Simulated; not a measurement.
# Zn2O2, r2SCAN: a self-consistent calculation at fixed positions

Program: an electronic-structure code (development build), plane waves with its own PAW datasets. The cell is a slab in vacuum. It was generated, and needn't be a real material.

## Input

Lengths are in Å, energies in eV and positions fractional. Keys for the starting density, mixing and convergence are left out.

```yaml
crystal:
  lattice:
    - [3.172255, 0.0, 0.0]
    - [1.75876, -2.723544, 0.0]
    - [0.0, 0.0, 20.17572975]
  atoms:
    - { symbol: Zn, position: [0.310541, 0.258655, 0.57870173] }
    - { symbol: Zn, position: [0.622039, 0.671721, 0.45333241] }
    - { symbol: O, position: [0.337936, 0.305306, 0.42129827] }
    - { symbol: O, position: [0.711966, 0.612952, 0.54818241] }
kpoints:
  mp_grid: { grid: [7, 7, 1], shift: [0.5, 0.5, 0.0] }
magnetization:
  spin_polarized: false
scf:
  occupations: { method: fermi_dirac }
  lower_state_search: "off"
hamiltonian:
  pseudopotentials: { kind: paw }
  xc: r2scan
efield:
  axis: 3
  dipole_correction: true
  amplitude: 0.204
basis:
  ecutwfc: 500
```

## Result

- Free energy: -7787.1351 eV per cell, -1946.7838 eV per atom (its zero depends on the PAW datasets)
- Energy extrapolated to zero smearing: -7787.1128 eV per cell
- Valence electrons: 36
- k-points at the start of the run: 25
- Spin: not polarised

Electrons near each atom are the smooth valence density's integral over a sphere (radii in Å: Zn 1.40, O 0.95). The spheres may overlap, only waves up to 11 Å⁻¹ are summed, and the values aren't ionic charges.

| Atom | Electrons |
|---|---|
| Zn 1 | 12.14 |
| Zn 2 | 12.09 |
| O 3 | 5.65 |
| O 4 | 5.83 |

Long-wave Fourier components of the smooth valence density, as its integral over the cell times exp(-iG·r), in electrons:

| h k l | d, Å | Re | Im |
|---|---|---|---|
| 0 0 1 | 20.176 | -32.7 | 1.07 |
| 0 0 2 | 10.088 | 23.9 | -1.57 |
| 0 0 3 | 6.725 | -11.9 | 1.23 |
| 0 0 4 | 5.044 | -0.35 | -0.07 |
| 0 0 5 | 4.035 | 10.3 | -1.60 |
| 0 0 6 | 3.363 | -16.3 | 3.40 |
| 0 0 7 | 2.882 | 18.1 | -4.90 |
| 1 1 0 | 2.816 | -14.2 | -4.85 |
| 1 1 1 | 2.789 | 11.7 | 2.97 |
| 1 1 -1 | 2.789 | 13.8 | 7.29 |
| 0 1 0 | 2.724 | -8.84 | -2.13 |
| 1 1 2 | 2.712 | -6.67 | -2.06 |
| 1 1 -2 | 2.712 | -10.9 | -9.53 |
| 0 1 1 | 2.699 | 11.3 | 1.71 |

This state isn't known to be the ground state.
